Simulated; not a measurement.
# NiFe, r2SCAN: a self-consistent calculation at fixed positions

Program: an electronic-structure code (development build), plane waves with its own PAW datasets. The cell is a known structure type with other elements put in, at an estimated volume. It was generated, and needn't be a real material.

## Input

Lengths are in Å, energies in eV and positions fractional. Keys for the starting density, mixing and convergence are left out.

```yaml
crystal:
  lattice:
    - [2.921637, 0.0, 0.0]
    - [0.0, 2.921637, 0.0]
    - [0.0, 0.0, 2.921637]
  atoms:
    - { symbol: Ni, position: [0.5, 0.5, 0.5] }
    - { symbol: Fe, position: [0.0, 0.0, 0.0] }
kpoints:
  mp_grid: { grid: [6, 6, 6], shift: [0.0, 0.0, 0.0] }
magnetization:
  spin_polarized: false
scf:
  occupations: { method: methfessel_paxton, width: 0.0365 }
  lower_state_search: "off"
hamiltonian:
  pseudopotentials: { kind: paw }
  xc: r2scan
basis:
  ecutwfc: 500
```

## Result

- Free energy: -10329.2497 eV per cell, -5164.6248 eV per atom (its zero depends on the PAW datasets)
- Energy extrapolated to zero smearing: -10329.2496 eV per cell
- Valence electrons: 34
- k-points at the start of the run: 20
- Spin: not polarised

Electrons near each atom are the smooth valence density's integral over a sphere (radii in Å: Ni 1.38, Fe 1.40). The spheres may overlap, only waves up to 11 Å⁻¹ are summed, and the values aren't ionic charges.

| Atom | Electrons |
|---|---|
| Ni 1 | 17.79 |
| Fe 2 | 15.78 |

Long-wave Fourier components of the smooth valence density, as the integral over the cell of the density times exp(-iG·r), in electrons:

| h k l | d, Å | Re | Im |
|---|---|---|---|
| 0 0 1 | 2.922 | -2.19 | 0.00 |
| 0 1 0 | 2.922 | -2.19 | 0.00 |
| 1 0 0 | 2.922 | -2.19 | 0.00 |
| 0 1 1 | 2.066 | 19.3 | 0.00 |
| 0 1 -1 | 2.066 | 19.3 | 0.00 |
| 1 0 1 | 2.066 | 19.3 | 0.00 |
| 1 0 -1 | 2.066 | 19.3 | 0.00 |
| 1 1 0 | 2.066 | 19.3 | 0.00 |
| 1 -1 0 | 2.066 | 19.3 | 0.00 |
| 1 1 1 | 1.687 | -1.98 | 0.00 |
| 1 1 -1 | 1.687 | -1.98 | 0.00 |
| 1 -1 1 | 1.687 | -1.98 | 0.00 |
| 1 -1 -1 | 1.687 | -1.98 | 0.00 |
| 0 0 2 | 1.461 | 13.3 | 0.00 |

This state isn't known to be the ground state. Spin polarisation was switched off, and a magnetic state may lie much lower.
